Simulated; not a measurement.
# SrPb2Sn6, PBE: a self-consistent calculation at fixed positions

Program: an electronic-structure code (development build), plane waves with its own PAW datasets. The cell is a known structure type with other elements put in, then strained and with its atoms displaced. It was generated, and needn't be a real material.

## Input

Lengths are in Å, energies in eV and positions fractional. Keys for the starting density, mixing and convergence are left out.

```yaml
crystal:
  lattice:
    - [3.237181, 5.62764, -0.038758]
    - [-3.234604, 5.626152, -0.048876]
    - [0.010297, -0.051493, 6.615529]
  atoms:
    - { symbol: Sr, position: [0.99897, 0.99535, 0.99561] }
    - { symbol: Pb, position: [0.345289, 0.328557, 0.49395] }
    - { symbol: Pb, position: [0.664705, 0.660881, 0.502917] }
    - { symbol: Sn, position: [0.383351, 0.6161, 0.303139] }
    - { symbol: Sn, position: [0.014983, 0.367965, 0.310455] }
    - { symbol: Sn, position: [0.610729, 0.005993, 0.313425] }
    - { symbol: Sn, position: [0.001577, 0.61261, 0.691757] }
    - { symbol: Sn, position: [0.616304, 0.387442, 0.70196] }
    - { symbol: Sn, position: [0.373536, 0.998919, 0.693918] }
kpoints:
  mp_grid: { grid: [3, 3, 3], shift: [0.0, 0.0, 0.0] }
magnetization:
  spin_polarized: false
scf:
  occupations: { method: fermi_dirac }
  lower_state_search: "off"
hamiltonian:
  pseudopotentials: { kind: paw }
  xc: pbe
basis:
  ecutwfc: 420
```

## Result

- Free energy: -63477.7625 eV per cell, -7053.0847 eV per atom (its zero depends on the PAW datasets)
- Energy extrapolated to zero smearing: -63477.6569 eV per cell
- Valence electrons: 122
- k-points at the start of the run: 14
- Spin: not polarised

Electrons near each atom are the smooth valence density's integral over a sphere (radii in Å: Sr 1.40, Pb 1.40, Sn 1.40). The spheres may overlap, only waves up to 11 Å⁻¹ are summed, and the values aren't ionic charges.

| Atom | Electrons |
|---|---|
| Sr 1 | 8.09 |
| Pb 2 | 13.47 |
| Pb 3 | 13.35 |
| Sn 4 | 12.75 |
| Sn 5 | 12.72 |
| Sn 6 | 12.82 |
| Sn 7 | 12.71 |
| Sn 8 | 12.75 |
| Sn 9 | 12.68 |

Long-wave Fourier components of the smooth valence density, as its integral over the cell times exp(-iG·r), in electrons:

| h k l | d, Å | Re | Im |
|---|---|---|---|
| 0 0 1 | 6.615 | -41.4 | 0.38 |
| 1 1 0 | 5.626 | -13.6 | -0.72 |
| 1 0 0 | 5.611 | -15.7 | -1.65 |
| 0 1 0 | 5.609 | -14.7 | -1.34 |
| 1 1 -1 | 4.319 | 18.9 | -0.23 |
| 0 1 -1 | 4.300 | 20.4 | 1.45 |
| 1 0 -1 | 4.290 | 21.3 | -0.55 |
| 1 0 1 | 4.269 | 18.5 | 1.11 |
| 0 1 1 | 4.256 | 17.6 | 0.14 |
| 1 1 1 | 4.253 | 21.3 | 0.88 |
| 0 0 2 | 3.308 | -18.5 | 1.84 |
| 2 1 0 | 3.246 | -4.07 | 0.51 |
| 1 2 0 | 3.245 | -2.99 | 1.04 |
| 1 -1 0 | 3.236 | -1.65 | -0.62 |

This state isn't known to be the ground state.
